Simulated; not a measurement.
# Au2Br2, a composed functional: a self-consistent calculation at fixed positions

Program: an electronic-structure code (development build), plane waves with its own PAW datasets. The cell is a known structure type with other elements put in, at an estimated volume. It was generated, and needn't be a real material.

## Input

Lengths are in Å, energies in eV and positions fractional. Keys for the starting density, mixing and convergence are left out.

```yaml
crystal:
  lattice:
    - [0.0, 4.481738, 0.0]
    - [4.481738, 0.0, 0.0]
    - [2.240869, 2.240869, -5.347309]
  atoms:
    - { symbol: Au, position: [0.108, 0.108, 0.784] }
    - { symbol: Au, position: [0.892, 0.892, 0.216] }
    - { symbol: Br, position: [0.358, 0.358, 0.284] }
    - { symbol: Br, position: [0.642, 0.642, 0.716] }
kpoints:
  mp_grid: { grid: [4, 4, 4], shift: [0.0, 0.0, 0.0] }
magnetization:
  spin_polarized: false
scf:
  occupations: { method: fermi_dirac }
  lower_state_search: "off"
hamiltonian:
  pseudopotentials: { kind: paw }
  xc: { exchange: { rpbe: 0.21, rpw86: 0.79 }, correlation: vwn5 }
basis:
  ecutwfc: 420
```

## Result

- Free energy: -32320.9800 eV per cell, -8080.2450 eV per atom (its zero depends on the PAW datasets)
- Energy extrapolated to zero smearing: -32320.9057 eV per cell
- Valence electrons: 52
- k-points at the start of the run: 13
- Spin: not polarised

Electrons near each atom are the smooth valence density's integral over a sphere (radii in Å: Au 1.40, Br 1.40). The spheres may overlap, only waves up to 11 Å⁻¹ are summed, and the values aren't ionic charges.

| Atom | Electrons |
|---|---|
| Au 1 | 17.85 |
| Au 2 | 17.85 |
| Br 3 | 5.99 |
| Br 4 | 5.99 |

Long-wave Fourier components of the smooth valence density, as the integral over the cell of the density times exp(-iG·r), in electrons:

| h k l | d, Å | Re | Im |
|---|---|---|---|
| 0 0 1 | 5.347 | 4.63 | 0.00 |
| 0 1 0 | 4.133 | 17.1 | 0.00 |
| 0 1 1 | 4.133 | 17.1 | 0.00 |
| 1 0 0 | 4.133 | 17.1 | 0.00 |
| 1 0 1 | 4.133 | 17.1 | 0.00 |
| 1 1 1 | 3.169 | 30.7 | 0.00 |
| 1 -1 0 | 3.169 | 30.7 | 0.00 |
| 0 1 2 | 2.790 | -5.35 | 0.00 |
| 0 1 -1 | 2.790 | -5.35 | 0.00 |
| 1 0 2 | 2.790 | -5.35 | 0.00 |
| 1 0 -1 | 2.790 | -5.35 | 0.00 |
| 1 1 0 | 2.726 | 3.60 | 0.00 |
| 1 1 2 | 2.726 | 3.60 | 0.00 |
| 1 -1 1 | 2.726 | 3.60 | 0.00 |

This state isn't known to be the ground state.
